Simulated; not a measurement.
# Au5ZnS, PBE with spin-orbit coupling: a self-consistent calculation at fixed positions

Program: an electronic-structure code (development build), plane waves with its own PAW datasets. The cell is a known structure type with other elements put in, at an estimated volume, with no exact symmetry. It was generated, and needn't be a real material.

## Input

Lengths are in Å, energies in eV and positions fractional. Keys for the starting density, mixing and convergence are left out.

```yaml
crystal:
  lattice:
    - [4.20470175, -0.00944638, 0.02987369]
    - [-0.00944638, 4.10293762, -0.02468545]
    - [0.05246891, -0.04335614, 7.24487729]
  atoms:
    - { symbol: Au, position: [0.497879, 0.999506, 0.738685] }
    - { symbol: Au, position: [0.013629, 0.518767, 0.744319] }
    - { symbol: Au, position: [0.495718, 0.996092, 0.290975] }
    - { symbol: Au, position: [0.995025, 0.483518, 0.281398] }
    - { symbol: Au, position: [0.017177, 0.97755, 0.995669] }
    - { symbol: Zn, position: [0.478455, 0.487216, 0.999628] }
    - { symbol: S, position: [0.978549, 0.013544, 0.505086] }
kpoints:
  mp_grid: { grid: [4, 5, 3], shift: [0.5, 0.5, 0.0] }
magnetization:
  noncollinear: true
  spin_orbit: true
scf:
  occupations: { method: fermi_dirac }
hamiltonian:
  pseudopotentials: { kind: paw_fr }
  xc: pbe
basis:
  ecutwfc: 420
```

## Result

- Free energy: -70154.3258 eV per cell, -10022.0465 eV per atom (its zero depends on the PAW datasets)
- Energy extrapolated to zero smearing: -70154.2835 eV per cell
- Valence electrons: 113
- k-points at the start of the run: 30
- Spin: spinor wavefunctions, with every site's spin moment under 0.01 μB

Electrons near each atom are the smooth valence density's integral over a sphere (radii in Å: Au 1.40, Zn 1.40, S 1.32). The spheres may overlap, only waves up to 11 Å⁻¹ are summed, and the values aren't ionic charges.

| Atom | Electrons |
|---|---|
| Au 1 | 17.86 |
| Au 2 | 17.89 |
| Au 3 | 17.79 |
| Au 4 | 17.81 |
| Au 5 | 17.90 |
| Zn 6 | 11.15 |
| S 7 | 5.35 |

Long-wave Fourier components of the smooth valence density, as its integral over the cell times exp(-iG·r), in electrons:

| h k l | d, Å | Re | Im |
|---|---|---|---|
| 0 0 1 | 7.244 | 13.6 | 1.51 |
| 1 0 0 | 4.204 | 8.63 | -3.78 |
| 0 1 0 | 4.103 | 8.59 | 1.55 |
| 1 0 1 | 3.659 | 3.72 | -2.85 |
| 0 0 2 | 3.622 | -25.0 | 9.53 |
| 1 0 -1 | 3.614 | 0.84 | -3.33 |
| 0 1 -1 | 3.588 | 2.29 | 0.92 |
| 0 1 1 | 3.552 | -3.09 | 2.17 |
| 1 -1 0 | 2.943 | -24.1 | -1.52 |
| 1 1 0 | 2.930 | -23.4 | 2.29 |
| 1 0 2 | 2.764 | 4.41 | -0.97 |
| 1 -1 1 | 2.744 | 23.4 | -2.96 |
| 0 1 -2 | 2.732 | 5.00 | -0.61 |
| 1 0 -2 | 2.725 | 4.23 | -0.95 |

This state isn't known to be the ground state.
